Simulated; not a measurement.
# O6Rb6Hg3, a composed functional: a self-consistent calculation at fixed positions

Program: an electronic-structure code (development build), plane waves with its own PAW datasets. The cell is a slab in vacuum. It was generated, and needn't be a real material.

## Input

Lengths are in Å, energies in eV and positions fractional. Keys for the starting density, mixing and convergence are left out.

```yaml
crystal:
  lattice:
    - [4.184701, 0.0, 0.0]
    - [-0.013267, 4.172305, 0.0]
    - [0.0, 0.0, 36.50793733]
  atoms:
    - { symbol: O, position: [0.401288, 0.57751, 0.37423187] }
    - { symbol: O, position: [0.944982, 0.038565, 0.57768571] }
    - { symbol: O, position: [0.416984, 0.547494, 0.76717392] }
    - { symbol: O, position: [0.911034, 0.064508, 0.28354304] }
    - { symbol: O, position: [0.45848, 0.540652, 0.48170781] }
    - { symbol: O, position: [0.927957, 0.068126, 0.67971869] }
    - { symbol: Rb, position: [0.443178, 0.538161, 0.29153185] }
    - { symbol: Rb, position: [0.995065, 0.095105, 0.48971662] }
    - { symbol: Rb, position: [0.434769, 0.59066, 0.68234019] }
    - { symbol: Rb, position: [0.930747, 0.036143, 0.36462321] }
    - { symbol: Rb, position: [0.385542, 0.568618, 0.55854317] }
    - { symbol: Rb, position: [0.870651, 0.045028, 0.7617666] }
    - { symbol: Hg, position: [0.903791, 0.057798, 0.23282608] }
    - { symbol: Hg, position: [0.411653, 0.564836, 0.42846501] }
    - { symbol: Hg, position: [0.92907, 0.106207, 0.62591594] }
kpoints:
  mp_grid: { grid: [4, 4, 1], shift: [0.5, 0.0, 0.0] }
magnetization:
  spin_polarized: false
scf:
  occupations: { method: fermi_dirac }
  lower_state_search: "off"
hamiltonian:
  pseudopotentials: { kind: paw }
  xc:
    exchange: { pbe: { weight: 1.0, kappa: 0.946, mu: 0.1349 } }
    correlation: { pbe: { weight: 1.0, beta: 0.0473 } }
efield:
  axis: 3
  dipole_correction: true
basis:
  ecutwfc: 420
```

## Result

- Free energy: -63779.2389 eV per cell, -4251.9493 eV per atom (its zero depends on the PAW datasets)
- Energy extrapolated to zero smearing: -63779.0726 eV per cell
- Valence electrons: 150
- k-points at the start of the run: 8
- Spin: not polarised

Electrons near each atom are the smooth valence density's integral over a sphere (radii in Å: O 0.95, Rb 1.40, Hg 1.40). The spheres may overlap, only waves up to 11 Å⁻¹ are summed, and the values aren't ionic charges.

| Atom | Electrons |
|---|---|
| O 1 | 5.55 |
| O 2 | 5.71 |
| O 3 | 5.32 |
| O 4 | 5.63 |
| O 5 | 5.58 |
| O 6 | 5.55 |
| Rb 7 | 7.48 |
| Rb 8 | 7.48 |
| Rb 9 | 7.48 |
| Rb 10 | 7.48 |
| Rb 11 | 7.47 |
| Rb 12 | 7.46 |
| Hg 13 | 18.82 |
| Hg 14 | 18.90 |
| Hg 15 | 19.24 |

Long-wave Fourier components of the smooth valence density, as its integral over the cell times exp(-iG·r), in electrons:

| h k l | d, Å | Re | Im |
|---|---|---|---|
| 0 0 1 | 36.508 | -76.9 | -6.55 |
| 0 0 2 | 18.254 | -21.2 | -4.02 |
| 0 0 3 | 12.169 | 16.0 | 6.82 |
| 0 0 4 | 9.127 | 10.9 | 13.2 |
| 0 0 5 | 7.302 | 17.1 | -26.6 |
| 0 0 6 | 6.085 | -26.8 | 13.9 |
| 0 0 7 | 5.215 | -10.1 | 3.19 |
| 0 0 8 | 4.564 | 15.4 | -4.38 |
| 1 0 0 | 4.185 | 13.6 | 5.78 |
| 0 1 0 | 4.172 | 12.5 | -8.36 |
| 1 0 1 | 4.157 | 2.09 | 9.96 |
| 1 0 -1 | 4.157 | 2.59 | 4.42 |
| 0 1 1 | 4.145 | 9.21 | 1.67 |
| 0 1 -1 | 4.145 | 3.33 | -1.06 |

This state isn't known to be the ground state.
